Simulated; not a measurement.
# Li2S, PBE: a self-consistent calculation at fixed positions

Program: an electronic-structure code (development build), plane waves with its own PAW datasets. The cell is a known structure type with other elements put in, at an estimated volume. It was generated, and needn't be a real material.

## Input

Lengths are in Å, energies in eV and positions fractional. Keys for the starting density, mixing and convergence are left out.

```yaml
crystal:
  lattice:
    - [0.0, 2.867947, 2.867947]
    - [2.867947, 0.0, 2.867947]
    - [2.867947, 2.867947, 0.0]
  atoms:
    - { symbol: Li, position: [0.25, 0.25, 0.25] }
    - { symbol: Li, position: [0.75, 0.75, 0.75] }
    - { symbol: S, position: [0.0, 0.0, 0.0] }
kpoints:
  mp_grid: { grid: [5, 5, 5], shift: [0.0, 0.0, 0.0] }
magnetization:
  spin_polarized: false
scf:
  occupations: { method: fermi_dirac }
  lower_state_search: "off"
hamiltonian:
  pseudopotentials: { kind: paw }
  xc: pbe
basis:
  ecutwfc: 420
```

## Result

- Free energy: -1315.5035 eV per cell, -438.5012 eV per atom (its zero depends on the PAW datasets)
- Energy extrapolated to zero smearing: -1315.5035 eV per cell
- Valence electrons: 12
- k-points at the start of the run: 10
- Spin: not polarised

Electrons near each atom are the smooth valence density's integral over a sphere (radii in Å: Li 1.40, S 1.32). The spheres may overlap, only waves up to 11 Å⁻¹ are summed, and the values aren't ionic charges.

| Atom | Electrons |
|---|---|
| Li 1 | 2.85 |
| Li 2 | 2.85 |
| S 3 | 5.41 |

Long-wave Fourier components of the smooth valence density, as its integral over the cell times exp(-iG·r), in electrons:

| h k l | d, Å | Re | Im |
|---|---|---|---|
| 1 1 1 | 3.312 | 3.18 | 0.00 |
| 0 1 0 | 3.312 | 3.18 | 0.00 |
| 1 0 0 | 3.312 | 3.18 | 0.00 |
| 0 0 1 | 3.312 | 3.18 | 0.00 |
| 0 1 1 | 2.868 | -1.15 | 0.00 |
| 1 0 1 | 2.868 | -1.15 | 0.00 |
| 1 1 0 | 2.868 | -1.15 | 0.00 |
| 1 2 1 | 2.028 | 3.82 | 0.00 |
| 2 1 1 | 2.028 | 3.82 | 0.00 |
| 0 1 -1 | 2.028 | 3.82 | 0.00 |
| 1 0 -1 | 2.028 | 3.82 | 0.00 |
| 1 1 2 | 2.028 | 3.82 | 0.00 |
| 1 -1 0 | 2.028 | 3.82 | 0.00 |
| 0 1 2 | 1.729 | 0.24 | 0.00 |

This state isn't known to be the ground state.
